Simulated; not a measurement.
# TiMnF3, HSE06: a self-consistent calculation at fixed positions

Program: an electronic-structure code (development build), plane waves with its own PAW datasets. The cell is a known structure type with other elements put in, at an estimated volume. It was generated, and needn't be a real material.

## Input

Lengths are in Å, energies in eV and positions fractional. Keys for the starting density, mixing and convergence are left out.

```yaml
crystal:
  lattice:
    - [3.71715405, 0.0, 0.0]
    - [0.0, 3.71715405, 0.0]
    - [0.0, 0.0, 3.71715405]
  atoms:
    - { symbol: Ti, position: [0.5, 0.5, 0.5], spin: 1.0 }
    - { symbol: Mn, position: [0.0, 0.0, 0.0], spin: -4.5 }
    - { symbol: F, position: [0.5, 0.5, 0.0] }
    - { symbol: F, position: [0.0, 0.5, 0.5] }
    - { symbol: F, position: [0.5, 0.0, 0.5] }
kpoints:
  mp_grid: { grid: [5, 5, 5], shift: [0, 0, 0] }
magnetization:
  spin_polarized: true
scf:
  occupations: { method: fermi_dirac }
hamiltonian:
  pseudopotentials: { kind: paw }
  xc: hse06
basis:
  ecutwfc: 420
```

## Result

- Free energy: -8821.0410 eV per cell, -1764.2082 eV per atom (its zero depends on the PAW datasets)
- Energy extrapolated to zero smearing: -8821.0258 eV per cell
- Valence electrons: 48
- k-points at the start of the run: 10
- Spin: collinear
- Total spin moment of the cell: about -4.0 μB

Electrons near each atom are the smooth valence density's integral over a sphere (radii in Å: Ti 1.40, Mn 1.40, F 0.96). The spheres may overlap, only waves up to 11 Å⁻¹ are summed, and the values aren't ionic charges. The spin moments are the program's own, from other spheres that don't overlap.

| Atom | Electrons | Spin moment, μB |
|---|---|---|
| Ti 1 | 13.03 | 1.03 |
| Mn 2 | 13.79 | -4.83 |
| F 3 | 6.90 | -0.04 |
| F 4 | 6.90 | -0.04 |
| F 5 | 6.90 | -0.04 |

Long-wave Fourier components of the smooth valence density, as its integral over the cell times exp(-iG·r), in electrons:

| h k l | d, Å | Re | Im |
|---|---|---|---|
| 0 0 1 | 3.717 | -2.96 | 0.00 |
| 0 1 0 | 3.717 | -2.96 | 0.00 |
| 1 0 0 | 3.717 | -2.96 | 0.00 |
| 0 1 1 | 2.628 | 11.0 | 0.00 |
| 0 1 -1 | 2.628 | 11.1 | 0.00 |
| 1 0 1 | 2.628 | 11.0 | 0.00 |
| 1 0 -1 | 2.628 | 11.1 | 0.00 |
| 1 1 0 | 2.628 | 11.1 | 0.00 |
| 1 -1 0 | 2.628 | 11.0 | 0.00 |
| 1 1 1 | 2.146 | 15.7 | 0.00 |
| 1 1 -1 | 2.146 | 15.6 | 0.00 |
| 1 -1 1 | 2.146 | 15.7 | 0.00 |
| 1 -1 -1 | 2.146 | 15.7 | 0.00 |
| 0 0 2 | 1.859 | 22.6 | 0.00 |

This state isn't known to be the ground state. A hybrid can settle in a wrong state on a partly filled d or f shell, so these values are doubtful.
